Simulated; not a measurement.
# Si2Sb2Zr2, r2SCAN: a self-consistent calculation at fixed positions

Program: an electronic-structure code (development build), plane waves with its own PAW datasets. The cell is a known structure type with other elements put in, at an estimated volume. It was generated, and needn't be a real material.

## Input

Lengths are in Å, energies in eV and positions fractional. Keys for the starting density, mixing and convergence are left out.

```yaml
crystal:
  lattice:
    - [3.67655, 0.0, 0.0]
    - [0.0, 3.67655, 0.0]
    - [0.0, 0.0, 8.255688]
  atoms:
    - { symbol: Si, position: [0.0, 0.0, 0.0] }
    - { symbol: Si, position: [0.5, 0.5, 0.0] }
    - { symbol: Sb, position: [0.5, 0.0, 0.609] }
    - { symbol: Sb, position: [0.0, 0.5, 0.391] }
    - { symbol: Zr, position: [0.5, 0.0, 0.256] }
    - { symbol: Zr, position: [0.0, 0.5, 0.744] }
kpoints:
  mp_grid: { grid: [5, 5, 2], shift: [0.0, 0.0, 0.5] }
magnetization:
  spin_polarized: false
scf:
  occupations: { method: fermi_dirac }
  lower_state_search: "off"
hamiltonian:
  pseudopotentials: { kind: paw }
  xc: r2scan
basis:
  ecutwfc: 500
```

## Result

- Free energy: -22669.7039 eV per cell, -3778.2840 eV per atom (its zero depends on the PAW datasets)
- Energy extrapolated to zero smearing: -22669.6801 eV per cell
- Valence electrons: 62
- k-points at the start of the run: 6
- Spin: not polarised

Electrons near each atom are the smooth valence density's integral over a sphere (radii in Å: Si 1.40, Sb 1.40, Zr 1.40). The spheres may overlap, only waves up to 11 Å⁻¹ are summed, and the values aren't ionic charges.

| Atom | Electrons |
|---|---|
| Si 1 | 3.49 |
| Si 2 | 3.49 |
| Sb 3 | 13.43 |
| Sb 4 | 13.43 |
| Zr 5 | 10.27 |
| Zr 6 | 10.27 |

Long-wave Fourier components of the smooth valence density, as its integral over the cell times exp(-iG·r), in electrons:

| h k l | d, Å | Re | Im |
|---|---|---|---|
| 0 0 1 | 8.256 | -15.4 | 0.00 |
| 0 0 2 | 4.128 | -7.57 | 0.00 |
| 0 1 1 | 3.359 | 0.00 | -1.13 |
| 0 1 -1 | 3.359 | 0.00 | 1.13 |
| 1 0 1 | 3.359 | 0.00 | 1.13 |
| 1 0 -1 | 3.359 | 0.00 | -1.13 |
| 0 0 3 | 2.752 | 10.4 | 0.00 |
| 0 1 2 | 2.745 | 0.00 | -15.4 |
| 0 1 -2 | 2.745 | 0.00 | 15.4 |
| 1 0 2 | 2.745 | 0.00 | 15.4 |
| 1 0 -2 | 2.745 | 0.00 | -15.4 |
| 1 1 0 | 2.600 | -24.1 | 0.00 |
| 1 -1 0 | 2.600 | -24.1 | 0.00 |
| 1 1 1 | 2.480 | 12.9 | 0.00 |

This state isn't known to be the ground state.
